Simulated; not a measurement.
# Ta2Te2, PBE: a self-consistent calculation at fixed positions

Program: an electronic-structure code (development build), plane waves with its own PAW datasets. The cell is a known structure type with other elements put in, then strained and with its atoms displaced. It was generated, and needn't be a real material.

## Input

Lengths are in Å, energies in eV and positions fractional. Keys for the starting density, mixing and convergence are left out.

```yaml
crystal:
  lattice:
    - [2.012155, 3.35449, -0.014587]
    - [-2.083148, 3.395478, -0.03338]
    - [0.029204, -0.043038, 6.009593]
  atoms:
    - { symbol: Ta, position: [0.007546, 0.007573, 0.996746] }
    - { symbol: Ta, position: [0.01338, 0.004988, 0.505022] }
    - { symbol: Te, position: [0.318296, 0.336746, 0.244027] }
    - { symbol: Te, position: [0.657133, 0.663368, 0.762958] }
kpoints:
  mp_grid: { grid: [5, 5, 3], shift: [0.0, 0.5, 0.5] }
magnetization:
  spin_polarized: false
scf:
  occupations: { method: methfessel_paxton, width: 0.0116 }
  lower_state_search: "off"
hamiltonian:
  pseudopotentials: { kind: paw }
  xc: pbe
basis:
  ecutwfc: 420
```

## Result

- Free energy: -33822.2447 eV per cell, -8455.5612 eV per atom (its zero depends on the PAW datasets)
- Energy extrapolated to zero smearing: -33822.2447 eV per cell
- Valence electrons: 58
- k-points at the start of the run: 38
- Spin: not polarised

Electrons near each atom are the smooth valence density's integral over a sphere (radii in Å: Ta 1.40, Te 1.40). The spheres may overlap, only waves up to 11 Å⁻¹ are summed, and the values aren't ionic charges.

| Atom | Electrons |
|---|---|
| Ta 1 | 11.51 |
| Ta 2 | 11.35 |
| Te 3 | 14.48 |
| Te 4 | 14.50 |

Long-wave Fourier components of the smooth valence density, as its integral over the cell times exp(-iG·r), in electrons:

| h k l | d, Å | Re | Im |
|---|---|---|---|
| 0 0 1 | 6.009 | 1.65 | 0.54 |
| 0 1 0 | 3.533 | 4.62 | -0.63 |
| 1 0 0 | 3.469 | 5.20 | -1.83 |
| 1 1 0 | 3.374 | 4.71 | -2.40 |
| 0 1 -1 | 3.066 | 15.7 | -0.14 |
| 0 1 1 | 3.025 | -16.6 | 0.62 |
| 1 0 1 | 3.005 | -16.8 | -0.34 |
| 0 0 2 | 3.005 | -5.55 | 0.69 |
| 1 0 -1 | 3.004 | 15.8 | 1.46 |
| 1 1 -1 | 2.960 | -16.5 | -1.88 |
| 1 1 1 | 2.925 | 15.4 | 1.32 |
| 0 1 -2 | 2.306 | 17.8 | 0.13 |
| 1 0 2 | 2.272 | 13.9 | -0.50 |
| 0 1 2 | 2.272 | 14.4 | -0.69 |

This state isn't known to be the ground state.
